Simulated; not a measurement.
# Ba2Co2S4, r2SCAN: a self-consistent calculation at fixed positions

Program: an electronic-structure code (development build), plane waves with its own PAW datasets. The cell matches entry 1005016 of the Crystallography Open Database, at 0.995 times its volume per atom.

## Input

Lengths are in Å, energies in eV and positions fractional. Keys for the starting density, mixing and convergence are left out.

```yaml
crystal:
  lattice:
    - [3.214749, 3.240352, 0.0]
    - [3.214749, -3.240352, 0.0]
    - [0.0, 0.0, -8.924218]
  atoms:
    - { symbol: Ba, position: [0.25, 0.75, 0.8019] }
    - { symbol: Ba, position: [0.75, 0.25, 0.1981] }
    - { symbol: Co, position: [0.25, 0.75, 0.4068] }
    - { symbol: Co, position: [0.75, 0.25, 0.5932] }
    - { symbol: S, position: [0.25, 0.75, 0.1504] }
    - { symbol: S, position: [0.75, 0.25, 0.8496] }
    - { symbol: S, position: [0.75, 0.75, 0.5] }
    - { symbol: S, position: [0.25, 0.25, 0.5] }
kpoints:
  mp_grid: { grid: [4, 4, 2], shift: [0.5, 0.5, 0.5] }
magnetization:
  spin_polarized: false
scf:
  occupations: { method: fermi_dirac }
  lower_state_search: "off"
hamiltonian:
  pseudopotentials: { kind: paw }
  xc: r2scan
basis:
  ecutwfc: 500
```

## Result

- Free energy: -25825.1289 eV per cell, -3228.1411 eV per atom (its zero depends on the PAW datasets)
- Energy extrapolated to zero smearing: -25825.0151 eV per cell
- Valence electrons: 78
- k-points at the start of the run: 6
- Spin: not polarised

Electrons near each atom are the smooth valence density's integral over a sphere (radii in Å: Ba 1.40, Co 1.39, S 1.32). The spheres may overlap, only waves up to 11 Å⁻¹ are summed, and the values aren't ionic charges.

| Atom | Electrons |
|---|---|
| Ba 1 | 7.35 |
| Ba 2 | 7.35 |
| Co 3 | 16.58 |
| Co 4 | 16.58 |
| S 5 | 5.37 |
| S 6 | 5.37 |
| S 7 | 5.36 |
| S 8 | 5.36 |

Long-wave Fourier components of the smooth valence density, as its integral over the cell times exp(-iG·r), in electrons:

| h k l | d, Å | Re | Im |
|---|---|---|---|
| 0 0 1 | 8.924 | -26.1 | 0.00 |
| 0 0 2 | 4.462 | 7.76 | 0.00 |
| 0 1 1 | 4.064 | 12.2 | 0.00 |
| 0 1 -1 | 4.064 | -12.2 | 0.00 |
| 1 0 1 | 4.064 | -12.2 | 0.00 |
| 1 0 -1 | 4.064 | 12.2 | 0.00 |
| 1 -1 0 | 3.240 | -34.0 | 0.00 |
| 1 1 0 | 3.215 | 33.8 | 0.00 |
| 0 1 2 | 3.191 | -22.8 | 0.00 |
| 0 1 -2 | 3.191 | 22.8 | 0.00 |
| 1 0 2 | 3.191 | 22.8 | 0.00 |
| 1 0 -2 | 3.191 | -22.8 | 0.00 |
| 1 -1 1 | 3.046 | 10.3 | 0.00 |
| 1 -1 -1 | 3.046 | 10.3 | 0.00 |

This state isn't known to be the ground state.
